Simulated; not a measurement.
# W4, r2SCAN +U with spin-orbit coupling: a self-consistent calculation at fixed positions

Program: an electronic-structure code (development build), plane waves with its own PAW datasets. The cell is strained, with displaced atoms. It was generated, and needn't be a real material.

## Input

Lengths are in Å, energies in eV and positions fractional. Keys for the starting density, mixing and convergence are left out.

```yaml
crystal:
  lattice:
    - [-1.622971, 1.523814, 4.635857]
    - [3.123564, -0.023235, 3.057524]
    - [0.023847, 3.212722, -0.047082]
  atoms:
    - { symbol: W, position: [0.980362, 0.96988, 0.965493], spin: 1, spin_axis: [0.00742, 0.99987, -0.01465] }
    - { symbol: W, position: [0.022596, 0.452579, 0.457636], spin: 1, spin_axis: [0.00742, 0.99987, -0.01465] }
    - { symbol: W, position: [0.47065, 0.247767, 0.744002], spin: 1, spin_axis: [0.00742, 0.99987, -0.01465] }
    - { symbol: W, position: [0.477313, 0.770172, 0.22294], spin: 1, spin_axis: [0.00742, 0.99987, -0.01465] }
kpoints:
  mp_grid: { grid: [4, 5, 6], shift: [0.0, 0.5, 0.0] }
magnetization:
  noncollinear: true
  spin_orbit: true
scf:
  occupations: { method: fermi_dirac, width: 0.0821 }
hamiltonian:
  pseudopotentials: { kind: paw_fr }
  xc: r2scan
  hubbard:
    projectors: all-electron-ortho-atomic
    sites: [{ species: W, l: d, u_eff: 2.4 }]
basis:
  ecutwfc: 500
```

## Result

- Free energy: -41480.0622 eV per cell, -10370.0156 eV per atom (its zero depends on the PAW datasets)
- Energy extrapolated to zero smearing: -41480.0415 eV per cell
- Valence electrons: 56
- k-points at the start of the run: 120
- Spin: spinor wavefunctions, with every site's spin moment under 0.01 μB

Electrons near each atom are the smooth valence density's integral over a sphere (radii in Å: W 1.40). The spheres may overlap, only waves up to 11 Å⁻¹ are summed, and the values aren't ionic charges.

| Atom | Electrons |
|---|---|
| W 1 | 12.71 |
| W 2 | 12.80 |
| W 3 | 12.87 |
| W 4 | 12.70 |

Eigenvalues of the Hubbard occupation matrices (spin and orbital together):

- W 1 5d: 0.37 0.37 0.39 0.39 0.49 0.49 0.62 0.62 0.65 0.65
- W 2 5d: 0.38 0.38 0.39 0.39 0.49 0.49 0.62 0.62 0.63 0.63
- W 3 5d: 0.37 0.37 0.38 0.38 0.52 0.52 0.63 0.63 0.64 0.64
- W 4 5d: 0.38 0.38 0.40 0.40 0.47 0.47 0.61 0.61 0.64 0.64

Long-wave Fourier components of the smooth valence density, as its integral over the cell times exp(-iG·r), in electrons:

| h k l | d, Å | Re | Im |
|---|---|---|---|
| 1 0 0 | 4.472 | 0.10 | -3.58 |
| 0 1 0 | 3.960 | 1.60 | -1.09 |
| 1 1 0 | 3.893 | -2.08 | 1.26 |
| 0 0 1 | 3.053 | 1.09 | -0.23 |
| 1 0 1 | 2.993 | -1.02 | 1.36 |
| 0 1 -1 | 2.601 | 0.27 | 1.96 |
| 1 1 1 | 2.574 | -1.09 | 3.00 |
| 1 -1 0 | 2.487 | -0.04 | 1.92 |
| 2 1 0 | 2.438 | 0.71 | 2.60 |
| 0 1 1 | 2.269 | 18.5 | 5.04 |
| 1 1 -1 | 2.261 | 19.4 | -0.04 |
| 1 -1 1 | 2.236 | 18.5 | 2.91 |
| 2 0 0 | 2.236 | 18.3 | 2.91 |
| 1 0 -1 | 2.220 | -0.46 | 1.39 |

This state isn't known to be the ground state.
